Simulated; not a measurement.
# MnKCs2F6, a composed functional: a self-consistent calculation at fixed positions

Program: an electronic-structure code (development build), plane waves with its own PAW datasets. The cell is strained, with displaced atoms. It was generated, and needn't be a real material.

## Input

Lengths are in Å, energies in eV and positions fractional. Keys for the starting density, mixing and convergence are left out.

```yaml
crystal:
  lattice:
    - [0.180157, 4.662409, 4.518979]
    - [4.629766, 0.049806, 4.649331]
    - [4.552475, 4.71547, 0.127097]
  atoms:
    - { symbol: Mn, position: [0.990539, 0.977543, 0.010525] }
    - { symbol: K, position: [0.511352, 0.537957, 0.493315] }
    - { symbol: Cs, position: [0.208954, 0.282284, 0.248001] }
    - { symbol: Cs, position: [0.699478, 0.76302, 0.754194] }
    - { symbol: F, position: [0.213393, 0.203651, 0.815732] }
    - { symbol: F, position: [0.7721, 0.785865, 0.242794] }
    - { symbol: F, position: [0.818257, 0.172909, 0.245218] }
    - { symbol: F, position: [0.208543, 0.801159, 0.793724] }
    - { symbol: F, position: [0.192894, 0.827211, 0.191081] }
    - { symbol: F, position: [0.838778, 0.189851, 0.7617] }
kpoints:
  mp_grid: { grid: [2, 2, 2], shift: [0, 0, 0] }
magnetization:
  spin_polarized: false
scf:
  occupations: { method: methfessel_paxton, width: 0.0132 }
hamiltonian:
  pseudopotentials: { kind: paw }
  xc: { preset: r2scan0, exx: 0.085 }
basis:
  ecutwfc: 500
```

## Result

The hybrid ran on the mesh above. Its free energy and density were then corrected to a 4×4×4 mesh, by adding the change that an r2SCAN run showed between the two meshes.

- Free energy: -21684.3785 eV per cell, -2168.4379 eV per atom (its zero depends on the PAW datasets)
- Valence electrons: 84
- k-points at the start of the run: 8
- Spin: not polarised

Electrons near each atom are the smooth valence density's integral over a sphere (radii in Å: Mn 1.40, K 1.40, Cs 1.40, F 0.96). The spheres may overlap, only waves up to 11 Å⁻¹ are summed, and the values aren't ionic charges.

| Atom | Electrons |
|---|---|
| Mn 1 | 15.81 |
| K 2 | 7.88 |
| Cs 3 | 6.69 |
| Cs 4 | 6.69 |
| F 5 | 6.72 |
| F 6 | 6.79 |
| F 7 | 6.74 |
| F 8 | 6.80 |
| F 9 | 6.78 |
| F 10 | 6.75 |

Long-wave Fourier components of the smooth valence density, as its integral over the cell times exp(-iG·r), in electrons:

| h k l | d, Å | Re | Im |
|---|---|---|---|
| 1 1 1 | 5.405 | 15.5 | 2.94 |
| 0 1 0 | 5.328 | 19.1 | 3.68 |
| 0 0 1 | 5.201 | 13.7 | -1.48 |
| 1 0 0 | 5.122 | 18.0 | 0.31 |
| 1 0 1 | 4.663 | 23.8 | -8.22 |
| 1 1 0 | 4.515 | 21.7 | -4.03 |
| 0 1 1 | 4.495 | 22.5 | 0.87 |
| 1 2 1 | 3.280 | 13.6 | 0.74 |
| 1 1 2 | 3.273 | 13.4 | -1.71 |
| 0 1 -1 | 3.246 | 14.4 | 1.66 |
| 2 1 1 | 3.241 | 13.7 | 2.25 |
| 1 -1 0 | 3.200 | 17.8 | 4.72 |
| 1 0 -1 | 3.098 | 12.1 | -2.88 |
| 2 1 2 | 2.826 | -1.81 | 1.60 |

This state isn't known to be the ground state.
